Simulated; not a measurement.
# Mn2, PBEsol with spin-orbit coupling: a self-consistent calculation at fixed positions

Program: an electronic-structure code (development build), plane waves with its own PAW datasets. The cell is a known structure type with other elements put in, at an estimated volume. It was generated, and needn't be a real material.

## Input

Lengths are in Å, energies in eV and positions fractional. Keys for the starting density, mixing and convergence are left out.

```yaml
crystal:
  lattice:
    - [2.94404386, -0.05987504, -0.10409075]
    - [-0.03202924, 3.02256052, -0.0836131]
    - [-0.01770435, 0.06432487, 3.04081808]
  atoms:
    - { symbol: Mn, position: [0.003195388, 0.988000695, 0.974351669], spin: 4.3, spin_axis: [0.80784, -0.24415, -0.53646] }
    - { symbol: Mn, position: [0.493687069, 0.488824734, 0.500018483], spin: 4.3, spin_axis: [0.03177, 0.19748, 0.97979] }
kpoints:
  mp_grid: { grid: [6, 6, 6], shift: [0.0, 0.0, 0.5] }
magnetization:
  noncollinear: true
  spin_orbit: true
scf:
  occupations: { method: methfessel_paxton, width: 0.0862 }
hamiltonian:
  pseudopotentials: { kind: paw_fr }
  xc: pbesol
basis:
  ecutwfc: 420
```

## Result

The moments were held by a constraint that the input above leaves out: spin_locking {"lock_directions": true}.

- Free energy: -7737.0210 eV per cell, -3868.5105 eV per atom (its zero depends on the PAW datasets)
- Energy extrapolated to zero smearing: -7737.0205 eV per cell
- Valence electrons: 30
- k-points at the start of the run: 216
- Spin: spinor wavefunctions
- Total spin moment of the cell: about (2.3, -0.1, 1.2) μB

Electrons near each atom are the smooth valence density's integral over a sphere (radii in Å: Mn 1.40). The spheres may overlap, only waves up to 11 Å⁻¹ are summed, and the values aren't ionic charges. The spin moments are the program's own, under a smooth weight round each atom that overlaps its neighbours', so an atom can show some of a neighbour's spin and they needn't add up to the total.

| Atom | Electrons | Spin moment (x, y, z), μB |
|---|---|---|
| Mn 1 | 14.55 | 2.05, -0.61, -1.32 |
| Mn 2 | 14.55 | 0.11, 0.49, 2.46 |

Long-wave Fourier components of the smooth valence density, as its integral over the cell times exp(-iG·r), in electrons:

| h k l | d, Å | Re | Im |
|---|---|---|---|
| 0 0 1 | 3.039 | -0.14 | 1.70 |
| 0 1 0 | 3.022 | 0.00 | 0.05 |
| 1 0 0 | 2.943 | 0.01 | -0.62 |
| 1 0 -1 | 2.159 | 15.9 | -1.13 |
| 0 1 -1 | 2.151 | 15.9 | -0.12 |
| 1 -1 0 | 2.141 | 15.9 | -1.00 |
| 0 1 1 | 2.135 | 15.6 | 2.41 |
| 1 1 0 | 2.077 | 15.4 | 1.27 |
| 1 0 1 | 2.071 | 15.3 | 1.39 |
| 1 -1 -1 | 1.771 | -0.21 | -1.45 |
| 1 1 -1 | 1.743 | 0.00 | -1.37 |
| 1 -1 1 | 1.730 | -0.01 | 0.61 |
| 1 1 1 | 1.688 | -0.10 | 0.64 |
| 0 0 2 | 1.519 | 10.3 | 1.68 |
